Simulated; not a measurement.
# O6Ti2Si2, PBE +U: a self-consistent calculation at fixed positions

Program: an electronic-structure code (development build), plane waves with its own PAW datasets. The cell is a known structure type with other elements put in, then strained and with its atoms displaced. It was generated, and needn't be a real material.

## Input

Lengths are in Å, energies in eV and positions fractional. Keys for the starting density, mixing and convergence are left out.

```yaml
crystal:
  lattice:
    - [2.505279, 4.339466, -0.005181]
    - [-2.495489, 4.333814, 0.009163]
    - [-0.018562, -2.888637, 5.378356]
  atoms:
    - { symbol: O, position: [0.955802, 0.247035, 0.746985] }
    - { symbol: O, position: [0.546887, 0.951391, 0.749664] }
    - { symbol: O, position: [0.246981, 0.552852, 0.75216] }
    - { symbol: O, position: [0.053371, 0.742248, 0.253653] }
    - { symbol: O, position: [0.443927, 0.053806, 0.24658] }
    - { symbol: O, position: [0.749421, 0.45546, 0.256564] }
    - { symbol: Ti, position: [0.002524, 0.991351, 0.996729] }
    - { symbol: Ti, position: [0.497066, 0.503769, 0.506596] }
    - { symbol: Si, position: [0.247591, 0.26296, 0.756041] }
    - { symbol: Si, position: [0.758839, 0.741224, 0.256087] }
kpoints:
  mp_grid: { grid: [4, 4, 4], shift: [0.0, 0.0, 0.0] }
magnetization:
  spin_polarized: true
scf:
  occupations: { method: tetrahedron }
hamiltonian:
  pseudopotentials: { kind: paw }
  xc: pbe
  hubbard:
    projectors: atomic
    sites: [{ species: Ti, l: d, u: 2.46, j: 0.62 }]
basis:
  ecutwfc: 420
```

## Result

- Free energy: -9678.1465 eV per cell, -967.8146 eV per atom (its zero depends on the PAW datasets)
- Valence electrons: 68
- k-points at the start of the run: 36
- Spin: collinear
- Total spin moment of the cell: about 4.0 μB

Electrons near each atom are the smooth valence density's integral over a sphere (radii in Å: O 0.95, Ti 1.40, Si 1.40). The spheres may overlap, only waves up to 11 Å⁻¹ are summed, and the values aren't ionic charges. The spin moments are the program's own, from other spheres that don't overlap.

| Atom | Electrons | Spin moment, μB |
|---|---|---|
| O 1 | 5.94 | 0.01 |
| O 2 | 5.90 | 0.01 |
| O 3 | 5.97 | 0.01 |
| O 4 | 5.94 | 0.01 |
| O 5 | 5.86 | 0.00 |
| O 6 | 5.96 | 0.01 |
| Ti 7 | 10.89 | 1.38 |
| Ti 8 | 10.93 | 1.38 |
| Si 9 | 8.22 | 0.00 |
| Si 10 | 8.01 | 0.00 |

Long-wave Fourier components of the smooth valence density, as its integral over the cell times exp(-iG·r), in electrons:

| h k l | d, Å | Re | Im |
|---|---|---|---|
| 0 0 1 | 5.380 | -0.28 | 0.61 |
| 1 1 -1 | 4.187 | -0.09 | -0.10 |
| 0 1 0 | 4.186 | -0.48 | 0.79 |
| 1 0 0 | 4.183 | 0.27 | -0.89 |
| 1 0 -1 | 3.827 | 9.79 | -0.27 |
| 1 1 0 | 3.821 | 9.70 | 0.21 |
| 0 1 -1 | 3.805 | 10.3 | -0.09 |
| 0 1 1 | 2.959 | 20.2 | 0.44 |
| 1 1 -2 | 2.953 | 20.4 | 0.38 |
| 1 0 1 | 2.947 | 19.7 | -0.41 |
| 0 0 2 | 2.690 | -13.4 | 0.13 |
| 1 0 -2 | 2.595 | 0.04 | -0.81 |
| 1 1 1 | 2.590 | -0.21 | 1.05 |
| 0 1 -2 | 2.581 | 0.61 | 0.25 |

This state isn't known to be the ground state.
